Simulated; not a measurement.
# Hg2Cs4Se4, a composed functional: a self-consistent calculation at fixed positions

Program: an electronic-structure code (development build), plane waves with its own PAW datasets. The cell matches entry 4349600 of the Crystallography Open Database, at 1.042 times its volume per atom.

## Input

Lengths are in Å, energies in eV and positions fractional. Keys for the starting density, mixing and convergence are left out.

```yaml
crystal:
  lattice:
    - [8.298651, 0.0, 0.0]
    - [0.0, 10.473766, 0.0]
    - [0.0, 0.0, 4.776675]
  atoms:
    - { symbol: Hg, position: [0.5, 0.5, 0.0] }
    - { symbol: Hg, position: [0.0, 0.0, 0.0] }
    - { symbol: Cs, position: [0.39222, 0.83311, 0.5] }
    - { symbol: Cs, position: [0.60778, 0.16689, 0.5] }
    - { symbol: Cs, position: [0.89222, 0.66689, 0.5] }
    - { symbol: Cs, position: [0.10778, 0.33311, 0.5] }
    - { symbol: Se, position: [0.23025, 0.59445, 0.0] }
    - { symbol: Se, position: [0.76975, 0.40555, 0.0] }
    - { symbol: Se, position: [0.73025, 0.90555, 0.0] }
    - { symbol: Se, position: [0.26975, 0.09445, 0.0] }
kpoints:
  mp_grid: { grid: [2, 2, 4], shift: [0.0, 0.0, 0.0] }
magnetization:
  spin_polarized: false
scf:
  occupations: { method: methfessel_paxton, width: 0.1239 }
  lower_state_search: "off"
hamiltonian:
  pseudopotentials: { kind: paw }
  xc:
    exchange: { pbe: { weight: 1.0, kappa: 0.619, mu: 0.2674 } }
    correlation: pbesol
basis:
  ecutwfc: 420
```

## Result

- Free energy: -72653.0875 eV per cell, -7265.3088 eV per atom (its zero depends on the PAW datasets)
- Energy extrapolated to zero smearing: -72653.0875 eV per cell
- Valence electrons: 140
- k-points at the start of the run: 12
- Spin: not polarised

Electrons near each atom are the smooth valence density's integral over a sphere (radii in Å: Hg 1.40, Cs 1.40, Se 1.40). The spheres may overlap, only waves up to 11 Å⁻¹ are summed, and the values aren't ionic charges.

| Atom | Electrons |
|---|---|
| Hg 1 | 18.66 |
| Hg 2 | 18.66 |
| Cs 3 | 6.69 |
| Cs 4 | 6.69 |
| Cs 5 | 6.69 |
| Cs 6 | 6.69 |
| Se 7 | 15.01 |
| Se 8 | 15.01 |
| Se 9 | 15.01 |
| Se 10 | 15.01 |

Long-wave Fourier components of the smooth valence density, as its integral over the cell times exp(-iG·r), in electrons:

| h k l | d, Å | Re | Im |
|---|---|---|---|
| 1 1 0 | 6.504 | 18.9 | 0.00 |
| 1 -1 0 | 6.504 | 18.9 | 0.00 |
| 0 2 0 | 5.237 | 42.8 | 0.00 |
| 0 0 1 | 4.777 | 65.0 | 0.00 |
| 1 2 0 | 4.429 | -38.0 | 0.00 |
| 1 -2 0 | 4.429 | 38.0 | 0.00 |
| 2 0 0 | 4.149 | -16.0 | 0.00 |
| 2 1 0 | 3.858 | -8.51 | 0.00 |
| 2 -1 0 | 3.858 | 8.51 | 0.00 |
| 1 1 1 | 3.850 | 31.3 | 0.00 |
| 1 1 -1 | 3.850 | 31.3 | 0.00 |
| 1 -1 1 | 3.850 | 31.3 | 0.00 |
| 1 -1 -1 | 3.850 | 31.3 | 0.00 |
| 0 2 1 | 3.529 | 53.9 | 0.00 |

This state isn't known to be the ground state.
